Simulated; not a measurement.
# Li5Fe2Si2O8, r2SCAN: a self-consistent calculation at fixed positions

Program: an electronic-structure code (development build), plane waves with its own PAW datasets. The cell is a crystal's, with a point defect. It was generated, and needn't be a real material.

## Input

Lengths are in Å, energies in eV and positions fractional. Keys for the starting density, mixing and convergence are left out.

```yaml
crystal:
  lattice:
    - [6.444286, -0.014138, 0.008241]
    - [-0.012052, 5.57063, 0.025706]
    - [0.006527, 0.023884, 5.202987]
  atoms:
    - { symbol: Li, position: [0.232382, 0.312715, 0.020513] }
    - { symbol: Li, position: [0.244502, 0.676972, 0.493713] }
    - { symbol: Li, position: [0.78145, 0.349795, 0.005649] }
    - { symbol: Li, position: [0.73745, 0.686873, 0.511523] }
    - { symbol: Fe, position: [0.500496, 0.818317, 0.999682] }
    - { symbol: Fe, position: [0.000418, 0.169709, 0.493287] }
    - { symbol: Si, position: [0.005406, 0.837864, 0.021272] }
    - { symbol: Si, position: [0.502472, 0.166141, 0.520076] }
    - { symbol: O, position: [0.213624, 0.678624, 0.878209] }
    - { symbol: O, position: [0.275838, 0.310157, 0.3911] }
    - { symbol: O, position: [0.78594, 0.696505, 0.886145] }
    - { symbol: O, position: [0.708645, 0.306617, 0.39875] }
    - { symbol: O, position: [0.994153, 0.117954, 0.914716] }
    - { symbol: O, position: [0.500473, 0.875047, 0.428895] }
    - { symbol: O, position: [0.503549, 0.181318, 0.829563] }
    - { symbol: O, position: [0.991648, 0.821125, 0.354575] }
    - { symbol: Li, position: [0.292971, 0.994985, 0.702876] }
kpoints:
  mp_grid: { grid: [3, 3, 4], shift: [0.0, 0.5, 0.5] }
magnetization:
  spin_polarized: false
scf:
  occupations: { method: fermi_dirac }
  lower_state_search: "off"
hamiltonian:
  pseudopotentials: { kind: paw }
  xc: r2scan
total_charge: -1
basis:
  ecutwfc: 500
```

## Result

- Free energy: -15824.4974 eV per cell, -930.8528 eV per atom (its zero depends on the PAW datasets)
- Energy extrapolated to zero smearing: -15824.3340 eV per cell
- Valence electrons: 104
- k-points at the start of the run: 18
- Spin: not polarised

Electrons near each atom are the smooth valence density's integral over a sphere (radii in Å: Li 1.40, Fe 1.40, Si 1.40, O 0.95). The spheres may overlap, only waves up to 11 Å⁻¹ are summed, and the values aren't ionic charges.

| Atom | Electrons |
|---|---|
| Li 1 | 3.34 |
| Li 2 | 3.45 |
| Li 3 | 3.20 |
| Li 4 | 3.51 |
| Fe 5 | 15.53 |
| Fe 6 | 15.68 |
| Si 7 | 5.78 |
| Si 8 | 6.55 |
| O 9 | 5.77 |
| O 10 | 5.77 |
| O 11 | 5.79 |
| O 12 | 5.82 |
| O 13 | 5.84 |
| O 14 | 5.82 |
| O 15 | 5.87 |
| O 16 | 5.79 |
| Li 17 | 4.36 |

Long-wave Fourier components of the smooth valence density, as its integral over the cell times exp(-iG·r), in electrons:

| h k l | d, Å | Re | Im |
|---|---|---|---|
| 1 0 0 | 6.444 | 0.11 | -2.00 |
| 0 1 0 | 5.570 | 18.2 | 0.77 |
| 0 0 1 | 5.203 | -2.29 | 3.01 |
| 1 -1 0 | 4.223 | 0.71 | 13.1 |
| 1 1 0 | 4.205 | -0.46 | -16.2 |
| 1 0 1 | 4.053 | -13.4 | -1.74 |
| 1 0 -1 | 4.043 | -16.4 | 3.25 |
| 0 1 1 | 3.820 | -3.82 | 23.3 |
| 0 1 -1 | 3.785 | -0.30 | 19.2 |
| 1 -1 -1 | 3.288 | -9.48 | 4.13 |
| 1 1 1 | 3.284 | -6.62 | -2.31 |
| 1 -1 1 | 3.271 | -4.35 | -1.00 |
| 1 1 -1 | 3.257 | -8.28 | 0.65 |
| 2 0 0 | 3.222 | 18.5 | 0.40 |

This state isn't known to be the ground state.
